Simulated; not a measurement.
# Ni4S4Sb4, r2SCAN: a self-consistent calculation at fixed positions

Program: an electronic-structure code (development build), plane waves with its own PAW datasets. The cell is a crystal's, with a point defect. It was generated, and needn't be a real material.

## Input

Lengths are in Å, energies in eV and positions fractional. Keys for the starting density, mixing and convergence are left out.

```yaml
crystal:
  lattice:
    - [5.915914, -0.01234, -0.009147]
    - [-0.01234, 5.927711, -0.009676]
    - [-0.009147, -0.009676, 5.910303]
  atoms:
    - { symbol: Ni, position: [0.993094, 0.988464, 0.002734], spin: 2.0 }
    - { symbol: Ni, position: [0.528548, 0.025339, 0.470371], spin: -2.0 }
    - { symbol: Ni, position: [0.481264, 0.521523, 0.033483], spin: 2.0 }
    - { symbol: Ni, position: [0.021133, 0.471617, 0.521658], spin: 2.0 }
    - { symbol: S, position: [0.38287, 0.394687, 0.416394] }
    - { symbol: Sb, position: [0.099273, 0.613133, 0.898761] }
    - { symbol: S, position: [0.880759, 0.094087, 0.631498] }
    - { symbol: S, position: [0.61295, 0.885278, 0.08726] }
    - { symbol: Sb, position: [0.626531, 0.612769, 0.600469] }
    - { symbol: S, position: [0.884958, 0.328354, 0.147589] }
    - { symbol: Sb, position: [0.11487, 0.898166, 0.348379] }
    - { symbol: Sb, position: [0.38762, 0.140189, 0.90672] }
kpoints:
  mp_grid: { grid: [3, 3, 3], shift: [0.0, 0.0, 0.5] }
magnetization:
  spin_polarized: true
scf:
  occupations: { method: fermi_dirac }
hamiltonian:
  pseudopotentials: { kind: paw }
  xc: r2scan
basis:
  ecutwfc: 500
```

## Result

- Free energy: -53002.6137 eV per cell, -4416.8845 eV per atom (its zero depends on the PAW datasets)
- Energy extrapolated to zero smearing: -53002.5211 eV per cell
- Valence electrons: 156
- k-points at the start of the run: 14
- Spin: collinear
- Total spin moment of the cell: about -1.0 μB

Electrons near each atom are the smooth valence density's integral over a sphere (radii in Å: Ni 1.38, S 1.32, Sb 1.40). The spheres may overlap, only waves up to 11 Å⁻¹ are summed, and the values aren't ionic charges. The spin moments are the program's own, from other spheres that don't overlap.

| Atom | Electrons | Spin moment, μB |
|---|---|---|
| Ni 1 | 18.32 | -0.02 |
| Ni 2 | 17.69 | -0.49 |
| Ni 3 | 17.83 | -0.23 |
| Ni 4 | 17.87 | -0.18 |
| S 5 | 5.64 | -0.03 |
| Sb 6 | 13.31 | -0.01 |
| S 7 | 5.45 | -0.03 |
| S 8 | 5.57 | -0.02 |
| Sb 9 | 13.32 | 0.00 |
| S 10 | 5.34 | -0.01 |
| Sb 11 | 13.27 | 0.00 |
| Sb 12 | 13.29 | 0.00 |

Long-wave Fourier components of the smooth valence density, as its integral over the cell times exp(-iG·r), in electrons:

| h k l | d, Å | Re | Im |
|---|---|---|---|
| 0 1 0 | 5.928 | 0.68 | 5.52 |
| 1 0 0 | 5.916 | 1.43 | -9.11 |
| 0 0 1 | 5.910 | 2.83 | 1.96 |
| 1 -1 0 | 4.196 | 3.26 | -6.04 |
| 0 1 -1 | 4.192 | 2.19 | 12.3 |
| 1 0 -1 | 4.188 | 3.90 | -10.8 |
| 1 1 0 | 4.179 | 0.61 | 7.28 |
| 0 1 1 | 4.178 | 4.02 | -10.4 |
| 1 0 1 | 4.175 | -0.61 | -11.0 |
| 1 -1 1 | 3.422 | 33.1 | -5.47 |
| 1 -1 -1 | 3.421 | 34.7 | -0.71 |
| 1 1 -1 | 3.419 | 37.1 | 23.7 |
| 1 1 1 | 3.405 | 33.6 | -4.00 |
| 0 2 0 | 2.964 | 56.1 | -13.8 |

This state isn't known to be the ground state.
